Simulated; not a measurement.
# Re3Ga4Si4, a composed functional: a self-consistent calculation at fixed positions

Program: an electronic-structure code (development build), plane waves with its own PAW datasets. The cell is a crystal's, with a point defect. It was generated, and needn't be a real material.

## Input

Lengths are in Å, energies in eV and positions fractional. Keys for the starting density, mixing and convergence are left out.

```yaml
crystal:
  lattice:
    - [6.573465, -0.115104, -0.046497]
    - [-0.057552, 3.270344, -0.080644]
    - [3.228112, -0.260891, 7.764816]
  atoms:
    - { symbol: Re, position: [0.540903, 0.74177, 0.714307] }
    - { symbol: Re, position: [0.475908, 0.293821, 0.279879] }
    - { symbol: Re, position: [0.978725, 0.251464, 0.284286] }
    - { symbol: Ga, position: [0.14993, 0.213785, 0.910318] }
    - { symbol: Ga, position: [0.672846, 0.252402, 0.911743] }
    - { symbol: Ga, position: [0.346313, 0.72697, 0.082344] }
    - { symbol: Ga, position: [0.828441, 0.735208, 0.071128] }
    - { symbol: Si, position: [0.17503, 0.761074, 0.399437] }
    - { symbol: Si, position: [0.657608, 0.80096, 0.414946] }
    - { symbol: Si, position: [0.325443, 0.29356, 0.586538] }
    - { symbol: Si, position: [0.836337, 0.221985, 0.579641] }
kpoints:
  mp_grid: { grid: [3, 6, 3], shift: [0.5, 0.5, 0.0] }
magnetization:
  spin_polarized: false
scf:
  occupations: { method: fermi_dirac }
  lower_state_search: "off"
hamiltonian:
  pseudopotentials: { kind: paw }
  xc: { exchange: slater, correlation: lyp }
basis:
  ecutwfc: 420
```

## Result

- Free energy: -48593.2604 eV per cell, -4417.5691 eV per atom (its zero depends on the PAW datasets)
- Energy extrapolated to zero smearing: -48593.2100 eV per cell
- Valence electrons: 113
- k-points at the start of the run: 27
- Spin: not polarised

Electrons near each atom are the smooth valence density's integral over a sphere (radii in Å: Re 1.40, Ga 1.40, Si 1.40). The spheres may overlap, only waves up to 11 Å⁻¹ are summed, and the values aren't ionic charges.

| Atom | Electrons |
|---|---|
| Re 1 | 13.93 |
| Re 2 | 14.00 |
| Re 3 | 13.91 |
| Ga 4 | 12.08 |
| Ga 5 | 12.33 |
| Ga 6 | 12.35 |
| Ga 7 | 12.32 |
| Si 8 | 3.94 |
| Si 9 | 4.10 |
| Si 10 | 3.63 |
| Si 11 | 3.91 |

Long-wave Fourier components of the smooth valence density, as its integral over the cell times exp(-iG·r), in electrons:

| h k l | d, Å | Re | Im |
|---|---|---|---|
| 0 0 1 | 7.780 | 22.4 | -12.1 |
| 1 0 0 | 6.087 | -12.2 | 4.40 |
| 1 0 1 | 6.018 | -1.33 | -9.25 |
| 1 0 -1 | 4.103 | 6.13 | 9.42 |
| 1 0 2 | 4.040 | 10.3 | 7.38 |
| 0 0 2 | 3.890 | -4.28 | 5.50 |
| 2 0 1 | 3.285 | 6.17 | -9.23 |
| 0 1 0 | 3.266 | -2.89 | -8.39 |
| 0 1 -1 | 3.068 | 4.20 | -1.38 |
| 2 0 0 | 3.044 | 4.84 | 0.51 |
| 2 0 2 | 3.009 | -2.99 | 4.33 |
| 0 1 1 | 2.958 | -3.88 | 5.84 |
| 1 -1 1 | 2.936 | -5.36 | -1.79 |
| 1 -1 0 | 2.893 | 5.95 | 9.24 |

This state isn't known to be the ground state.
